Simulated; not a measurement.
# LaBi2O4I, PBE with spin-orbit coupling: a self-consistent calculation at fixed positions

Program: an electronic-structure code (development build), plane waves with its own PAW datasets. The cell matches entry 1526533 of the Crystallography Open Database, at 1.046 times its volume per atom.

## Input

Lengths are in Å, energies in eV and positions fractional. Keys for the starting density, mixing and convergence are left out.

```yaml
crystal:
  lattice:
    - [4.061153, 0.0, 0.0]
    - [0.0, 4.061153, 0.0]
    - [0.0, 0.0, 9.801174]
  atoms:
    - { symbol: La, position: [0.0, 0.0, 0.0] }
    - { symbol: Bi, position: [0.5, 0.5, 0.7344] }
    - { symbol: Bi, position: [0.5, 0.5, 0.2656] }
    - { symbol: O, position: [0.5, 0.0, 0.847] }
    - { symbol: O, position: [0.0, 0.5, 0.847] }
    - { symbol: O, position: [0.5, 0.0, 0.153] }
    - { symbol: O, position: [0.0, 0.5, 0.153] }
    - { symbol: I, position: [0.0, 0.0, 0.5] }
kpoints:
  mp_grid: { grid: [5, 5, 2], shift: [0.0, 0.0, 0.5] }
magnetization:
  noncollinear: true
  spin_orbit: true
scf:
  occupations: { method: fermi_dirac }
hamiltonian:
  pseudopotentials: { kind: paw_fr }
  xc: pbe
basis:
  ecutwfc: 420
```

## Result

- Free energy: -40922.2665 eV per cell, -5115.2833 eV per atom (its zero depends on the PAW datasets)
- Energy extrapolated to zero smearing: -40922.2660 eV per cell
- Valence electrons: 82
- k-points at the start of the run: 6
- Spin: spinor wavefunctions, with every site's spin moment under 0.01 μB

Electrons near each atom are the smooth valence density's integral over a sphere (radii in Å: La 1.40, Bi 1.40, O 0.95, I 1.40). The spheres may overlap, only waves up to 11 Å⁻¹ are summed, and the values aren't ionic charges.

| Atom | Electrons |
|---|---|
| La 1 | 8.21 |
| Bi 2 | 12.64 |
| Bi 3 | 12.64 |
| O 4 | 5.63 |
| O 5 | 5.63 |
| O 6 | 5.63 |
| O 7 | 5.63 |
| I 8 | 15.11 |

Long-wave Fourier components of the smooth valence density, as its integral over the cell times exp(-iG·r), in electrons:

| h k l | d, Å | Re | Im |
|---|---|---|---|
| 0 0 1 | 9.801 | 4.46 | 0.00 |
| 0 0 2 | 4.901 | -8.78 | 0.00 |
| 0 1 0 | 4.061 | -1.42 | 0.00 |
| 1 0 0 | 4.061 | -1.42 | 0.00 |
| 0 1 1 | 3.752 | -4.39 | 0.00 |
| 0 1 -1 | 3.752 | -4.39 | 0.00 |
| 1 0 1 | 3.752 | -4.39 | 0.00 |
| 1 0 -1 | 3.752 | -4.39 | 0.00 |
| 0 0 3 | 3.267 | -19.7 | 0.00 |
| 0 1 2 | 3.127 | 30.9 | 0.00 |
| 0 1 -2 | 3.127 | 30.9 | 0.00 |
| 1 0 2 | 3.127 | 30.9 | 0.00 |
| 1 0 -2 | 3.127 | 30.9 | 0.00 |
| 1 1 0 | 2.872 | 10.8 | 0.00 |

This state isn't known to be the ground state.
